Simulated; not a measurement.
# Ba2CuBrO2, HSE06: a self-consistent calculation at fixed positions

Program: an electronic-structure code (development build), plane waves with its own PAW datasets. The cell is strained, with displaced atoms. It was generated, and needn't be a real material.

## Input

Lengths are in Å, energies in eV and positions fractional. Keys for the starting density, mixing and convergence are left out.

```yaml
crystal:
  lattice:
    - [4.414971, 0.004598, 0.03995]
    - [-2.203504, 3.675206, -0.040288]
    - [-2.114654, 1.16981, 9.884181]
  atoms:
    - { symbol: Ba, position: [0.774745, 0.246873, 0.243684] }
    - { symbol: Ba, position: [0.265058, 0.759497, 0.766078] }
    - { symbol: Cu, position: [0.471379, 0.485231, 0.495264], spin: 1.0 }
    - { symbol: Br, position: [0.993225, 0.981795, 0.009768] }
    - { symbol: O, position: [0.417028, 0.534935, 0.314558] }
    - { symbol: O, position: [0.550666, 0.44153, 0.6745] }
kpoints:
  mp_grid: { grid: [3, 3, 1], shift: [0, 0, 0] }
magnetization:
  spin_polarized: true
scf:
  occupations: { method: cold, width: 0.0486 }
hamiltonian:
  pseudopotentials: { kind: paw }
  xc: hse06
basis:
  ecutwfc: 420
```

## Result

The hybrid ran on the mesh above. Its free energy and density were then corrected to a 5×5×2 mesh, by adding the change that a PBE run showed between the two meshes.

- Free energy: -22459.9544 eV per cell, -3743.3257 eV per atom (its zero depends on the PAW datasets)
- Valence electrons: 58
- k-points at the start of the run: 5
- Spin: collinear, with every site's spin moment under 0.01 μB

Electrons near each atom are the smooth valence density's integral over a sphere (radii in Å: Ba 1.40, Cu 1.40, Br 1.40, O 0.95). The spheres may overlap, only waves up to 11 Å⁻¹ are summed, and the values aren't ionic charges.

| Atom | Electrons |
|---|---|
| Ba 1 | 7.39 |
| Ba 2 | 7.36 |
| Cu 3 | 19.31 |
| Br 4 | 6.15 |
| O 5 | 5.70 |
| O 6 | 5.69 |

Long-wave Fourier components of the smooth valence density, as its integral over the cell times exp(-iG·r), in electrons:

| h k l | d, Å | Re | Im |
|---|---|---|---|
| 0 0 1 | 9.909 | -15.8 | -1.19 |
| 0 0 2 | 4.955 | 2.31 | 0.64 |
| 1 0 0 | 3.763 | -20.8 | -3.66 |
| 1 -1 -1 | 3.741 | -22.6 | -0.81 |
| 1 -1 0 | 3.683 | 18.1 | 2.29 |
| 1 0 -1 | 3.663 | 17.9 | 4.15 |
| 0 1 0 | 3.654 | -21.2 | -1.76 |
| 0 1 1 | 3.561 | 17.0 | 3.30 |
| 1 0 1 | 3.389 | 27.1 | 1.87 |
| 1 -1 -2 | 3.341 | 27.0 | 0.24 |
| 0 1 -1 | 3.310 | 28.1 | 1.71 |
| 0 0 3 | 3.303 | -4.07 | -0.82 |
| 1 -1 1 | 3.222 | -9.01 | -2.00 |
| 1 0 -2 | 3.181 | -10.4 | -1.10 |

This state isn't known to be the ground state.
